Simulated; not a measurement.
# SrBi2O6, PBE: a self-consistent calculation at fixed positions

Program: an electronic-structure code (development build), plane waves with its own PAW datasets. The cell is a slab in vacuum. It was generated, and needn't be a real material.

## Input

Lengths are in Å, energies in eV and positions fractional. Keys for the starting density, mixing and convergence are left out.

```yaml
crystal:
  lattice:
    - [5.440317, 0.0, 0.0]
    - [-0.042434, 5.276471, 0.0]
    - [0.0, 0.0, 20.29779795]
  atoms:
    - { symbol: Sr, position: [0.022455, 0.112893, 0.41876464] }
    - { symbol: Bi, position: [0.503285, 0.575331, 0.49614485] }
    - { symbol: Bi, position: [0.48912, 0.065094, 0.58123536] }
    - { symbol: O, position: [0.308972, 0.795041, 0.56884832] }
    - { symbol: O, position: [0.303106, 0.278231, 0.50931398] }
    - { symbol: O, position: [0.323261, 0.701011, 0.42647278] }
    - { symbol: O, position: [0.698088, 0.382458, 0.57329022] }
    - { symbol: O, position: [0.674343, 0.866654, 0.51528917] }
    - { symbol: O, position: [0.668056, 0.436879, 0.42678447] }
kpoints:
  mp_grid: { grid: [4, 4, 1], shift: [0.5, 0.5, 0.0] }
magnetization:
  spin_polarized: false
scf:
  occupations: { method: cold, width: 0.0451 }
  lower_state_search: "off"
hamiltonian:
  pseudopotentials: { kind: paw }
  xc: pbe
efield:
  axis: 3
  dipole_correction: true
  amplitude: 0.131
basis:
  ecutwfc: 420
```

## Result

- Free energy: -31729.5165 eV per cell, -3525.5018 eV per atom (its zero depends on the PAW datasets)
- Energy extrapolated to zero smearing: -31729.5157 eV per cell
- Valence electrons: 76
- k-points at the start of the run: 8
- Spin: not polarised

Electrons near each atom are the smooth valence density's integral over a sphere (radii in Å: Sr 1.40, Bi 1.40, O 0.95). The spheres may overlap, only waves up to 11 Å⁻¹ are summed, and the values aren't ionic charges.

| Atom | Electrons |
|---|---|
| Sr 1 | 7.91 |
| Bi 2 | 14.40 |
| Bi 3 | 13.75 |
| O 4 | 5.86 |
| O 5 | 5.79 |
| O 6 | 5.69 |
| O 7 | 5.59 |
| O 8 | 5.91 |
| O 9 | 5.73 |

Long-wave Fourier components of the smooth valence density, as its integral over the cell times exp(-iG·r), in electrons:

| h k l | d, Å | Re | Im |
|---|---|---|---|
| 0 0 1 | 20.298 | -69.6 | 2.83 |
| 0 0 2 | 10.149 | 52.3 | -4.96 |
| 0 0 3 | 6.766 | -29.6 | 6.00 |
| 1 0 0 | 5.440 | -29.7 | -1.94 |
| 0 1 0 | 5.277 | -1.21 | -0.47 |
| 1 0 1 | 5.255 | 27.3 | -6.49 |
| 1 0 -1 | 5.255 | 28.3 | 10.0 |
| 0 1 1 | 5.107 | 3.06 | 4.71 |
| 0 1 -1 | 5.107 | 1.24 | -5.15 |
| 0 0 4 | 5.074 | 7.96 | -5.95 |
| 1 0 2 | 4.795 | -21.9 | 12.6 |
| 1 0 -2 | 4.795 | -23.6 | -15.2 |
| 0 1 2 | 4.682 | -6.06 | -6.57 |
| 0 1 -2 | 4.682 | -3.02 | 10.5 |

This state isn't known to be the ground state.
